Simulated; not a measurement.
# Ga4Sc4, a composed functional: a self-consistent calculation at fixed positions

Program: an electronic-structure code (development build), plane waves with its own PAW datasets. The cell is a known structure type with other elements put in, at an estimated volume. It was generated, and needn't be a real material.

## Input

Lengths are in Å, energies in eV and positions fractional. Keys for the starting density, mixing and convergence are left out.

```yaml
crystal:
  lattice:
    - [1.78955, 3.099589, 0.0]
    - [-1.78955, 3.099589, 0.0]
    - [0.0, 0.0, 15.221932]
  atoms:
    - { symbol: Ga, position: [0.0, 0.0, 0.075] }
    - { symbol: Ga, position: [0.0, 0.0, 0.925] }
    - { symbol: Sc, position: [0.3333, 0.3334, 0.65] }
    - { symbol: Sc, position: [0.3334, 0.3333, 0.35] }
    - { symbol: Sc, position: [0.6667, 0.6666, 0.15] }
    - { symbol: Sc, position: [0.6666, 0.6667, 0.85] }
    - { symbol: Ga, position: [0.6667, 0.6666, 0.575] }
    - { symbol: Ga, position: [0.6666, 0.6667, 0.425] }
kpoints:
  mp_grid: { grid: [4, 4, 1], shift: [0, 0, 0] }
magnetization:
  spin_polarized: false
scf:
  occupations: { method: fermi_dirac }
hamiltonian:
  pseudopotentials: { kind: paw }
  xc:
    exchange: pbe
    correlation: pbe
    exx: [{ coeff: 0.332, omega: 1.188 }, { coeff: 0.064 }]
basis:
  ecutwfc: 420
```

## Result

The hybrid ran on the mesh above. Its free energy and density were then corrected to a 6×6×2 mesh, by adding the change that a PBE run showed between the two meshes.

- Free energy: -23669.3436 eV per cell, -2958.6680 eV per atom (its zero depends on the PAW datasets)
- Valence electrons: 96
- k-points at the start of the run: 7
- Spin: not polarised

Electrons near each atom are the smooth valence density's integral over a sphere (radii in Å: Ga 1.40, Sc 1.40). The spheres may overlap, only waves up to 11 Å⁻¹ are summed, and the values aren't ionic charges.

| Atom | Electrons |
|---|---|
| Ga 1 | 12.51 |
| Ga 2 | 12.51 |
| Sc 3 | 9.74 |
| Sc 4 | 9.74 |
| Sc 5 | 9.77 |
| Sc 6 | 9.77 |
| Ga 7 | 12.52 |
| Ga 8 | 12.52 |

Long-wave Fourier components of the smooth valence density, as its integral over the cell times exp(-iG·r), in electrons:

| h k l | d, Å | Re | Im |
|---|---|---|---|
| 0 0 2 | 7.611 | 16.4 | 0.00 |
| 0 0 3 | 5.074 | -0.02 | 0.00 |
| 0 0 4 | 3.805 | -37.3 | 0.00 |
| 0 1 0 | 3.100 | -3.47 | 16.0 |
| 1 0 0 | 3.100 | -3.47 | 16.0 |
| 1 1 0 | 3.100 | -3.46 | -16.0 |
| 0 1 1 | 3.037 | 24.4 | -1.34 |
| 0 1 -1 | 3.037 | 24.4 | -1.33 |
| 1 0 1 | 3.037 | 24.4 | -1.33 |
| 1 0 -1 | 3.037 | 24.4 | -1.34 |
| 1 1 1 | 3.037 | 24.4 | 1.33 |
| 1 1 -1 | 3.037 | 24.4 | 1.33 |
| 0 1 2 | 2.871 | 8.85 | 8.94 |
| 0 1 -2 | 2.871 | 8.85 | 8.92 |

This state isn't known to be the ground state.
